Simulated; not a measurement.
# Cl6Am2, PBE: a self-consistent calculation at fixed positions

Program: an electronic-structure code (development build), plane waves with its own PAW datasets. The cell matches entry 2106266 of the Crystallography Open Database, at 1.033 times its volume per atom.

## Input

Lengths are in Å, energies in eV and positions fractional. Keys for the starting density, mixing and convergence are left out.

```yaml
crystal:
  lattice:
    - [7.46304672, 0.0, 0.0]
    - [-3.73152336, 6.46318852, 0.0]
    - [0.0, 0.0, 4.26026536]
  atoms:
    - { symbol: Cl, position: [0.3877, 0.3019, 0.25] }
    - { symbol: Cl, position: [0.0858, 0.3877, 0.75] }
    - { symbol: Cl, position: [0.6981, 0.0858, 0.25] }
    - { symbol: Cl, position: [0.6123, 0.6981, 0.75] }
    - { symbol: Cl, position: [0.9142, 0.6123, 0.25] }
    - { symbol: Cl, position: [0.3019, 0.9142, 0.75] }
    - { symbol: Am, position: [0.3333, 0.6667, 0.25], spin: 6, spin_axis: [0.0, 0.0, 1.0] }
    - { symbol: Am, position: [0.6666, 0.3333, 0.75], spin: 6, spin_axis: [0.0, 0.0, 1.0] }
kpoints:
  mp_grid: { grid: [3, 3, 4], shift: [0.0, 0.0, 0.0] }
magnetization:
  noncollinear: true
  spin_orbit: false
scf:
  occupations: { method: fermi_dirac }
hamiltonian:
  pseudopotentials: { kind: paw }
  xc: pbe
basis:
  ecutwfc: 420
```

## Result

- Free energy: -37722.8900 eV per cell, -4715.3612 eV per atom (its zero depends on the PAW datasets)
- Energy extrapolated to zero smearing: -37722.6856 eV per cell
- Valence electrons: 76
- k-points at the start of the run: 15
- Spin: spinor wavefunctions
- Total spin moment of the cell: about (0.0, 0.0, 12.0) μB

Electrons near each atom are the smooth valence density's integral over a sphere (radii in Å: Cl 1.28, Am 1.40). The spheres may overlap, only waves up to 11 Å⁻¹ are summed, and the values aren't ionic charges. The spin moments are the program's own, under a smooth weight round each atom that overlaps its neighbours', so an atom can show some of a neighbour's spin and they needn't add up to the total.

| Atom | Electrons | Spin moment (x, y, z), μB |
|---|---|---|
| Cl 1 | 6.23 | 0.00, 0.00, -0.03 |
| Cl 2 | 6.23 | 0.00, 0.00, -0.03 |
| Cl 3 | 6.23 | 0.00, 0.00, -0.03 |
| Cl 4 | 6.23 | 0.00, 0.00, -0.03 |
| Cl 5 | 6.23 | 0.00, 0.00, -0.03 |
| Cl 6 | 6.23 | 0.00, 0.00, -0.03 |
| Am 7 | 14.16 | 0.00, 0.00, 5.35 |
| Am 8 | 14.16 | 0.00, 0.00, 5.35 |

Long-wave Fourier components of the smooth valence density, as the integral over the cell of the density times exp(-iG·r), in electrons:

| h k l | d, Å | Re | Im |
|---|---|---|---|
| 0 1 0 | 6.463 | -16.7 | 0.00 |
| 1 0 0 | 6.463 | -16.7 | 0.00 |
| 1 -1 0 | 6.463 | -16.7 | 0.00 |
| 1 1 0 | 3.732 | 10.8 | 0.01 |
| 1 -2 0 | 3.732 | 10.8 | 0.01 |
| 2 -1 0 | 3.732 | 10.8 | 0.01 |
| 0 1 1 | 3.557 | 10.4 | 0.00 |
| 0 1 -1 | 3.557 | -10.4 | 0.00 |
| 1 0 1 | 3.557 | -10.4 | -0.01 |
| 1 0 -1 | 3.557 | 10.4 | 0.01 |
| 1 -1 1 | 3.557 | 10.4 | 0.01 |
| 1 -1 -1 | 3.557 | -10.4 | -0.01 |
| 0 2 0 | 3.232 | -10.4 | 0.00 |
| 2 0 0 | 3.232 | -10.4 | -0.01 |

This state isn't known to be the ground state. An open f shell has many self-consistent states, and a run often ends in a higher one.
